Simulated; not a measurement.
# O2ErRb, a composed functional: a self-consistent calculation at fixed positions

Program: an electronic-structure code (development build), plane waves with its own PAW datasets. The cell matches entry 1528050 of the Crystallography Open Database, at 1.038 times its volume per atom.

## Input

Lengths are in Å, energies in eV and positions fractional. Keys for the starting density, mixing and convergence are left out.

```yaml
crystal:
  lattice:
    - [3.493453, 0.0, 0.0]
    - [-1.746727, 3.025422, 0.0]
    - [-1.746727, 1.008474, 6.548119]
  atoms:
    - { symbol: O, position: [0.223, 0.777, 0.669] }
    - { symbol: O, position: [0.777, 0.223, 0.331] }
    - { symbol: Er, position: [0.5, 0.5, 0.5] }
    - { symbol: Rb, position: [0.0, 0.0, 0.0] }
kpoints:
  mp_grid: { grid: [4, 4, 2], shift: [0, 0, 0] }
magnetization:
  spin_polarized: false
scf:
  occupations: { method: cold, width: 0.0109 }
hamiltonian:
  pseudopotentials: { kind: paw }
  xc: { exchange: pbe, correlation: pbe, exx: { coeff: 0.124 } }
basis:
  ecutwfc: 420
```

## Result

The hybrid ran on the mesh above. Its free energy and density were then corrected to a 6×6×3 mesh, by adding the change that a PBE run showed between the two meshes.

- Free energy: -16491.0015 eV per cell, -4122.7504 eV per atom (its zero depends on the PAW datasets)
- Valence electrons: 43
- Spin: not polarised

Electrons near each atom are the smooth valence density's integral over a sphere (radii in Å: O 0.95, Er 1.40, Rb 1.40). The spheres may overlap, only waves up to 11 Å⁻¹ are summed, and the values aren't ionic charges.

| Atom | Electrons |
|---|---|
| O 1 | 5.67 |
| O 2 | 5.67 |
| Er 3 | 20.06 |
| Rb 4 | 7.51 |

Long-wave Fourier components of the smooth valence density, as its integral over the cell times exp(-iG·r), in electrons:

| h k l | d, Å | Re | Im |
|---|---|---|---|
| 0 0 1 | 6.548 | -18.0 | 0.00 |
| 0 0 2 | 3.274 | 14.7 | 0.00 |
| 0 1 0 | 2.990 | -8.69 | 0.00 |
| 1 0 0 | 2.990 | -8.69 | 0.00 |
| 1 -1 -1 | 2.990 | -8.69 | 0.00 |
| 0 1 1 | 2.891 | 9.63 | 0.00 |
| 1 0 -1 | 2.891 | 9.65 | 0.00 |
| 1 -1 0 | 2.891 | 9.64 | 0.00 |
| 0 1 -1 | 2.576 | 22.7 | 0.00 |
| 1 0 1 | 2.576 | 22.7 | 0.00 |
| 1 -1 -2 | 2.576 | 22.7 | 0.00 |
| 0 1 2 | 2.397 | -3.72 | 0.00 |
| 1 0 -2 | 2.397 | -3.73 | 0.00 |
| 1 -1 1 | 2.397 | -3.73 | 0.00 |

A later search on this cell and these settings reached a state 88 meV per atom lower, so the state above isn't the ground state.
